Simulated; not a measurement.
# PrSi2Fe2, PBE: a self-consistent calculation at fixed positions

Program: an electronic-structure code (development build), plane waves with its own PAW datasets. The cell matches entry 1527752 of the Crystallography Open Database, at 0.977 times its volume per atom.

## Input

Lengths are in Å, energies in eV and positions fractional. Keys for the starting density, mixing and convergence are left out.

```yaml
crystal:
  lattice:
    - [-1.99516373, 1.99516373, 4.97476039]
    - [1.99516373, -1.99516373, 4.97476039]
    - [1.99516373, 1.99516373, -4.97476039]
  atoms:
    - { symbol: Pr, position: [0.0, 0.0, 0.0] }
    - { symbol: Si, position: [0.3648, 0.3648, 0.0] }
    - { symbol: Si, position: [0.6352, 0.6352, 0.0] }
    - { symbol: Fe, position: [0.75, 0.25, 0.5] }
    - { symbol: Fe, position: [0.25, 0.75, 0.5] }
kpoints:
  mp_grid: { grid: [5, 5, 6], shift: [0.0, 0.0, 0.5] }
magnetization:
  spin_polarized: true
scf:
  occupations: { method: fermi_dirac }
hamiltonian:
  pseudopotentials: { kind: paw }
  xc: pbe
basis:
  ecutwfc: 420
```

## Result

- Free energy: -17170.4201 eV per cell, -3434.0840 eV per atom (its zero depends on the PAW datasets)
- Energy extrapolated to zero smearing: -17170.2987 eV per cell
- Valence electrons: 53
- k-points at the start of the run: 45
- Spin: collinear
- Total spin moment of the cell: about 1.5 μB

Electrons near each atom are the smooth valence density's integral over a sphere (radii in Å: Pr 1.40, Si 1.40, Fe 1.40). The spheres may overlap, only waves up to 11 Å⁻¹ are summed, and the values aren't ionic charges. The spin moments are the program's own, from other spheres that don't overlap.

| Atom | Electrons | Spin moment, μB |
|---|---|---|
| Pr 1 | 10.46 | 1.98 |
| Si 2 | 3.82 | 0.01 |
| Si 3 | 3.82 | 0.01 |
| Fe 4 | 16.10 | -0.38 |
| Fe 5 | 16.10 | -0.38 |

Long-wave Fourier components of the smooth valence density, as its integral over the cell times exp(-iG·r), in electrons:

| h k l | d, Å | Re | Im |
|---|---|---|---|
| 1 1 -1 | 4.975 | -19.6 | 0.00 |
| 0 1 0 | 3.704 | 4.95 | 0.00 |
| 0 1 -1 | 3.704 | 4.95 | 0.00 |
| 1 0 0 | 3.704 | 4.95 | 0.00 |
| 1 0 -1 | 3.704 | 4.95 | 0.00 |
| 0 0 1 | 2.822 | -15.2 | 0.00 |
| 1 -1 0 | 2.822 | -15.2 | 0.00 |
| 1 2 -2 | 2.551 | 5.31 | 0.00 |
| 1 2 -1 | 2.551 | 5.31 | 0.00 |
| 2 1 -2 | 2.551 | 5.31 | 0.00 |
| 2 1 -1 | 2.551 | 5.31 | 0.00 |
| 2 2 -2 | 2.487 | 23.1 | 0.00 |
| 2 0 -1 | 2.454 | 23.8 | 0.00 |
| 0 2 -1 | 2.454 | 23.8 | 0.00 |

This state isn't known to be the ground state. An open f shell has many self-consistent states, and a run often ends in a higher one.
